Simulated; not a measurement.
# Sr2F12Cr2, r2SCAN: a self-consistent calculation at fixed positions

Program: an electronic-structure code (development build), plane waves with its own PAW datasets. The cell is a slab in vacuum. It was generated, and needn't be a real material.

## Input

Lengths are in Å, energies in eV and positions fractional. Keys for the starting density, mixing and convergence are left out.

```yaml
crystal:
  lattice:
    - [4.743485, 0.0, 0.0]
    - [-0.689658, 4.696084, 0.0]
    - [0.0, 0.0, 25.19973576]
  atoms:
    - { symbol: Sr, position: [0.487941, 0.48164, 0.33730513] }
    - { symbol: Sr, position: [0.291413, 0.284323, 0.52984982] }
    - { symbol: F, position: [0.12316, 0.707535, 0.47536852] }
    - { symbol: F, position: [0.950155, 0.564356, 0.65906736] }
    - { symbol: F, position: [0.190844, 0.186719, 0.40062019] }
    - { symbol: F, position: [0.973692, 0.051016, 0.5871838] }
    - { symbol: F, position: [0.776141, 0.12101, 0.47996117] }
    - { symbol: F, position: [0.584795, 0.929207, 0.66269488] }
    - { symbol: F, position: [0.668543, 0.092895, 0.38163277] }
    - { symbol: F, position: [0.498383, 0.90928, 0.55970932] }
    - { symbol: F, position: [0.042004, 0.679829, 0.37760372] }
    - { symbol: F, position: [0.851065, 0.533672, 0.55888368] }
    - { symbol: F, position: [0.621417, 0.630242, 0.44597022] }
    - { symbol: F, position: [0.466916, 0.454307, 0.6256521] }
    - { symbol: Cr, position: [0.920534, 0.911868, 0.41664449] }
    - { symbol: Cr, position: [0.704264, 0.707025, 0.60871589] }
kpoints:
  mp_grid: { grid: [4, 4, 1], shift: [0.0, 0.0, 0.0] }
magnetization:
  spin_polarized: false
scf:
  occupations: { method: fermi_dirac, width: 0.0556 }
  lower_state_search: "off"
hamiltonian:
  pseudopotentials: { kind: paw }
  xc: r2scan
efield:
  axis: 3
  dipole_correction: true
basis:
  ecutwfc: 500
```

## Result

- Free energy: -23599.1745 eV per cell, -1474.9484 eV per atom (its zero depends on the PAW datasets)
- Energy extrapolated to zero smearing: -23599.0433 eV per cell
- Valence electrons: 132
- k-points at the start of the run: 10
- Spin: not polarised

Electrons near each atom are the smooth valence density's integral over a sphere (radii in Å: Sr 1.40, F 0.96, Cr 1.40). The spheres may overlap, only waves up to 11 Å⁻¹ are summed, and the values aren't ionic charges.

| Atom | Electrons |
|---|---|
| Sr 1 | 7.91 |
| Sr 2 | 8.01 |
| F 3 | 6.67 |
| F 4 | 6.60 |
| F 5 | 6.80 |
| F 6 | 6.73 |
| F 7 | 6.68 |
| F 8 | 6.61 |
| F 9 | 6.77 |
| F 10 | 6.74 |
| F 11 | 6.85 |
| F 12 | 6.77 |
| F 13 | 6.68 |
| F 14 | 6.82 |
| Cr 15 | 15.37 |
| Cr 16 | 15.86 |

Long-wave Fourier components of the smooth valence density, as its integral over the cell times exp(-iG·r), in electrons:

| h k l | d, Å | Re | Im |
|---|---|---|---|
| 0 0 1 | 25.200 | -105 | 2.96 |
| 0 0 2 | 12.600 | 43.0 | -2.97 |
| 0 0 3 | 8.400 | 14.6 | -0.87 |
| 0 0 4 | 6.300 | -39.5 | 5.43 |
| 0 0 5 | 5.040 | 31.7 | -5.85 |
| 0 1 0 | 4.696 | 1.42 | 18.4 |
| 1 0 0 | 4.693 | 2.89 | 23.4 |
| 0 1 1 | 4.617 | -10.9 | -18.5 |
| 0 1 -1 | 4.617 | 2.99 | -9.06 |
| 1 0 1 | 4.614 | -13.6 | -23.9 |
| 1 0 -1 | 4.614 | 3.13 | -11.9 |
| 0 1 2 | 4.400 | 15.8 | 12.9 |
| 0 1 -2 | 4.400 | 0.71 | -6.76 |
| 1 0 2 | 4.398 | 19.1 | 16.7 |

This state isn't known to be the ground state.
